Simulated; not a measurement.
# SnTl2Cl5, PBE: a self-consistent calculation at fixed positions

Program: an electronic-structure code (development build), plane waves with its own PAW datasets. The cell is a crystal's, with a point defect. It was generated, and needn't be a real material.

## Input

Lengths are in Å, energies in eV and positions fractional. Keys for the starting density, mixing and convergence are left out.

```yaml
crystal:
  lattice:
    - [-0.043774, 5.011188, 4.955558]
    - [5.106923, -0.135337, 5.047122]
    - [5.05049, 5.046318, -0.078904]
  atoms:
    - { symbol: Sn, position: [0.975868, 0.991285, 0.01657] }
    - { symbol: Tl, position: [0.22344, 0.252219, 0.272854] }
    - { symbol: Tl, position: [0.732905, 0.738112, 0.758691] }
    - { symbol: Cl, position: [0.794514, 0.238161, 0.240247] }
    - { symbol: Cl, position: [0.238964, 0.729991, 0.777246] }
    - { symbol: Cl, position: [0.782419, 0.222408, 0.738523] }
    - { symbol: Cl, position: [0.232722, 0.236979, 0.721416] }
    - { symbol: Cl, position: [0.736643, 0.765803, 0.241306] }
kpoints:
  mp_grid: { grid: [3, 3, 3], shift: [0.5, 0.0, 0.0] }
magnetization:
  spin_polarized: false
scf:
  occupations: { method: fermi_dirac }
  lower_state_search: "off"
hamiltonian:
  pseudopotentials: { kind: paw }
  xc: pbe
total_charge: 1
basis:
  ecutwfc: 420
```

## Result

- Free energy: -34320.7189 eV per cell, -4290.0899 eV per atom (its zero depends on the PAW datasets)
- Energy extrapolated to zero smearing: -34320.7183 eV per cell
- Valence electrons: 74
- k-points at the start of the run: 14
- Spin: not polarised

Electrons near each atom are the smooth valence density's integral over a sphere (radii in Å: Sn 1.40, Tl 1.40, Cl 1.28). The spheres may overlap, only waves up to 11 Å⁻¹ are summed, and the values aren't ionic charges.

| Atom | Electrons |
|---|---|
| Sn 1 | 12.15 |
| Tl 2 | 11.06 |
| Tl 3 | 11.04 |
| Cl 4 | 6.14 |
| Cl 5 | 6.10 |
| Cl 6 | 6.18 |
| Cl 7 | 6.12 |
| Cl 8 | 6.17 |

Long-wave Fourier components of the smooth valence density, as its integral over the cell times exp(-iG·r), in electrons:

| h k l | d, Å | Re | Im |
|---|---|---|---|
| 0 1 0 | 5.973 | 12.5 | -5.46 |
| 0 0 1 | 5.887 | 10.8 | 4.89 |
| 1 0 0 | 5.831 | 15.4 | 7.37 |
| 1 1 1 | 5.765 | 13.3 | 7.70 |
| 0 1 1 | 5.100 | -3.84 | 2.86 |
| 1 0 1 | 5.093 | 7.21 | 1.13 |
| 1 1 0 | 5.039 | -3.71 | -2.23 |
| 0 1 -1 | 3.644 | 20.8 | 5.48 |
| 1 -1 0 | 3.640 | 21.6 | 7.05 |
| 1 2 1 | 3.588 | 12.4 | 1.98 |
| 1 0 -1 | 3.581 | 11.8 | 5.52 |
| 1 1 2 | 3.569 | 20.3 | 2.74 |
| 2 1 1 | 3.523 | 20.3 | 2.53 |
| 1 -1 1 | 3.115 | 8.06 | -3.64 |

This state isn't known to be the ground state.
